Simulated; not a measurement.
# Sn2Ni4Mn2, r2SCAN: a self-consistent calculation at fixed positions

Program: an electronic-structure code (development build), plane waves with its own PAW datasets. The cell is a crystal's, with a point defect. It was generated, and needn't be a real material.

## Input

Lengths are in Å, energies in eV and positions fractional. Keys for the starting density, mixing and convergence are left out.

```yaml
crystal:
  lattice:
    - [-3.092047, -0.019301, 3.091717]
    - [3.091818, 0.002861, 3.091488]
    - [0.022162, 6.193411, -0.016441]
  atoms:
    - { symbol: Sn, position: [0.961831, 0.014378, 0.507601] }
    - { symbol: Ni, position: [0.496468, 0.511099, 0.999298] }
    - { symbol: Mn, position: [0.006621, 0.014928, 0.002345] }
    - { symbol: Mn, position: [0.485654, 0.503764, 0.484176] }
    - { symbol: Ni, position: [0.017696, 0.496712, 0.251876] }
    - { symbol: Ni, position: [0.501917, 0.014112, 0.742177] }
    - { symbol: Sn, position: [0.000166, 0.499314, 0.74516] }
    - { symbol: Ni, position: [0.500558, 0.976395, 0.250828] }
kpoints:
  mp_grid: { grid: [4, 4, 3], shift: [0.5, 0.5, 0.5] }
magnetization:
  spin_polarized: false
scf:
  occupations: { method: gaussian, width: 0.0547 }
  lower_state_search: "off"
hamiltonian:
  pseudopotentials: { kind: paw }
  xc: r2scan
basis:
  ecutwfc: 500
```

## Result

- Free energy: -43260.2075 eV per cell, -5407.5259 eV per atom (its zero depends on the PAW datasets)
- Energy extrapolated to zero smearing: -43260.1946 eV per cell
- Valence electrons: 130
- k-points at the start of the run: 24
- Spin: not polarised

Electrons near each atom are the smooth valence density's integral over a sphere (radii in Å: Sn 1.40, Ni 1.38, Mn 1.40). The spheres may overlap, only waves up to 11 Å⁻¹ are summed, and the values aren't ionic charges.

| Atom | Electrons |
|---|---|
| Sn 1 | 12.52 |
| Ni 2 | 17.40 |
| Mn 3 | 14.27 |
| Mn 4 | 14.39 |
| Ni 5 | 17.57 |
| Ni 6 | 17.61 |
| Sn 7 | 12.56 |
| Ni 8 | 17.54 |

Long-wave Fourier components of the smooth valence density, as its integral over the cell times exp(-iG·r), in electrons:

| h k l | d, Å | Re | Im |
|---|---|---|---|
| 0 0 1 | 6.193 | 3.36 | -5.67 |
| 1 0 0 | 4.372 | -10.7 | -0.99 |
| 0 1 0 | 4.372 | -0.32 | -0.18 |
| 1 0 -1 | 3.587 | 1.38 | 1.93 |
| 0 1 1 | 3.574 | 1.80 | 7.40 |
| 0 1 -1 | 3.570 | -4.71 | -6.24 |
| 1 0 1 | 3.557 | -2.53 | -5.91 |
| 0 0 2 | 3.097 | -6.66 | -0.26 |
| 1 -1 0 | 3.092 | -6.80 | 8.70 |
| 1 1 0 | 3.092 | -6.48 | 0.50 |
| 1 -1 -1 | 2.774 | 2.41 | -6.44 |
| 1 1 -1 | 2.772 | 8.69 | -8.52 |
| 1 1 1 | 2.760 | 4.66 | 0.90 |
| 1 -1 1 | 2.758 | 11.7 | 2.75 |

This state isn't known to be the ground state.
